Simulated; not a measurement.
# O6V, a composed functional: a self-consistent calculation at fixed positions

Program: an electronic-structure code (development build), plane waves with its own PAW datasets. The system is an isolated atom, molecule or cluster in a periodic box.

## Input

Lengths are in Å, energies in eV and positions fractional. Keys for the starting density, mixing and convergence are left out.

```yaml
crystal:
  lattice:
    - [14.186077, 0.0, 0.0]
    - [0.0, 13.846012, 0.0]
    - [0.0, 0.0, 13.19087]
  atoms:
    - { symbol: O, position: [0.536682751, 0.381215938, 0.400149531] }
    - { symbol: V, position: [0.51020826, 0.489206224, 0.501187491], spin: 2 }
    - { symbol: O, position: [0.49182084, 0.420464643, 0.599850469] }
    - { symbol: O, position: [0.627922489, 0.431155048, 0.446983694] }
    - { symbol: O, position: [0.600087097, 0.580624022, 0.564236037] }
    - { symbol: O, position: [0.372077511, 0.506395219, 0.453199327] }
    - { symbol: O, position: [0.491047796, 0.618784062, 0.573822025] }
kpoints:
  mp_grid: { grid: [1, 1, 1], shift: [0.0, 0.0, 0.0] }
magnetization:
  spin_polarized: true
scf:
  occupations: { method: fermi_dirac, width: 0.0839 }
hamiltonian:
  pseudopotentials: { kind: paw }
  xc: { exchange: { pbe: 0.47, slater: 0.53 }, correlation: lda }
basis:
  ecutwfc: 420
```

## Result

- Free energy: -6270.5381 eV per cell, -895.7912 eV per atom (its zero depends on the PAW datasets)
- Energy extrapolated to zero smearing: -6270.4676 eV per cell
- Valence electrons: 49
- k-points at the start of the run: 1
- Spin: collinear
- Total spin moment of the cell: about -3.0 μB

Electrons near each atom are the smooth valence density's integral over a sphere (radii in Å: O 0.95, V 1.40). The spheres may overlap, only waves up to 11 Å⁻¹ are summed, and the values aren't ionic charges. The spin moments are the program's own, from other spheres that don't overlap.

| Atom | Electrons | Spin moment, μB |
|---|---|---|
| O 1 | 5.34 | -0.38 |
| V 2 | 13.53 | 0.13 |
| O 3 | 5.55 | -0.08 |
| O 4 | 5.37 | -0.32 |
| O 5 | 5.34 | -0.31 |
| O 6 | 5.21 | -1.11 |
| O 7 | 5.31 | -0.39 |

Long-wave Fourier components of the smooth valence density, as its integral over the cell times exp(-iG·r), in electrons:

| h k l | d, Å | Re | Im |
|---|---|---|---|
| 1 0 0 | 14.186 | -43.1 | 4.95 |
| 0 1 0 | 13.846 | -42.8 | -3.11 |
| 0 0 1 | 13.191 | -44.0 | 1.51 |
| 1 1 0 | 9.909 | 38.7 | -0.97 |
| 1 -1 0 | 9.909 | 36.1 | -6.61 |
| 1 0 1 | 9.660 | 38.4 | -6.61 |
| 1 0 -1 | 9.660 | 38.6 | -2.11 |
| 0 1 1 | 9.551 | 34.4 | 1.11 |
| 0 1 -1 | 9.551 | 42.9 | 3.42 |
| 1 1 1 | 7.923 | -30.8 | 1.41 |
| 1 1 -1 | 7.923 | -38.9 | 1.27 |
| 1 -1 1 | 7.923 | -36.0 | 9.01 |
| 1 -1 -1 | 7.923 | -29.2 | 1.69 |
| 2 0 0 | 7.093 | 29.0 | -8.10 |

This state isn't known to be the ground state.
